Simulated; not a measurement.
# Zr4H2Se2, Hartree-Fock: a self-consistent calculation at fixed positions

Program: an electronic-structure code (development build), plane waves with its own PAW datasets. The cell is a known structure type with other elements put in, at an estimated volume. It was generated, and needn't be a real material.

## Input

Lengths are in Å, energies in eV and positions fractional. Keys for the starting density, mixing and convergence are left out.

```yaml
crystal:
  lattice:
    - [1.749342, 3.029948, 0.0]
    - [-1.749342, 3.029948, 0.0]
    - [0.0, 0.0, 12.47617]
  atoms:
    - { symbol: Zr, position: [0.33333, 0.33334, 0.099] }
    - { symbol: Zr, position: [0.66666, 0.66667, 0.599] }
    - { symbol: Zr, position: [0.33333, 0.33334, 0.401] }
    - { symbol: Zr, position: [0.66667, 0.66667, 0.901] }
    - { symbol: H, position: [0.0, 0.0, 0.0] }
    - { symbol: H, position: [0.0, 0.0, 0.5] }
    - { symbol: Se, position: [0.66667, 0.66666, 0.25] }
    - { symbol: Se, position: [0.33334, 0.33333, 0.75] }
kpoints:
  mp_grid: { grid: [4, 4, 1], shift: [0, 0, 0] }
magnetization:
  spin_polarized: false
scf:
  occupations: { method: fermi_dirac }
hamiltonian:
  pseudopotentials: { kind: paw }
  xc: hf
basis:
  ecutwfc: 420
```

## Result

The hybrid ran on the mesh above. Its free energy and density were then corrected to a 6×6×2 mesh, by adding the change that a PBE run showed between the two meshes.

- Free energy: -27440.7768 eV per cell, -3430.0971 eV per atom (its zero depends on the PAW datasets)
- Valence electrons: 82
- k-points at the start of the run: 4
- Spin: not polarised

Electrons near each atom are the smooth valence density's integral over a sphere (radii in Å: Zr 1.40, H 0.66, Se 1.40). The spheres may overlap, only waves up to 11 Å⁻¹ are summed, and the values aren't ionic charges.

| Atom | Electrons |
|---|---|
| Zr 1 | 9.82 |
| Zr 2 | 9.82 |
| Zr 3 | 9.82 |
| Zr 4 | 9.82 |
| H 5 | 0.65 |
| H 6 | 0.65 |
| Se 7 | 15.45 |
| Se 8 | 15.45 |

Long-wave Fourier components of the smooth valence density, as its integral over the cell times exp(-iG·r), in electrons:

| h k l | d, Å | Re | Im |
|---|---|---|---|
| 0 0 2 | 6.238 | -14.3 | 0.00 |
| 0 0 4 | 3.119 | 5.04 | 0.00 |
| 0 1 0 | 3.030 | -21.6 | 0.00 |
| 1 0 0 | 3.030 | -21.6 | 0.00 |
| 1 1 0 | 3.030 | -21.6 | 0.00 |
| 0 1 1 | 2.944 | 7.36 | 0.00 |
| 0 1 -1 | 2.944 | -7.36 | 0.00 |
| 1 0 1 | 2.944 | 7.36 | 0.00 |
| 1 0 -1 | 2.944 | -7.36 | 0.00 |
| 1 1 1 | 2.944 | -7.36 | 0.00 |
| 1 1 -1 | 2.944 | 7.36 | 0.00 |
| 0 1 2 | 2.725 | 8.00 | 0.00 |
| 0 1 -2 | 2.725 | 8.00 | 0.00 |
| 1 0 2 | 2.725 | 8.00 | 0.00 |

This state isn't known to be the ground state.
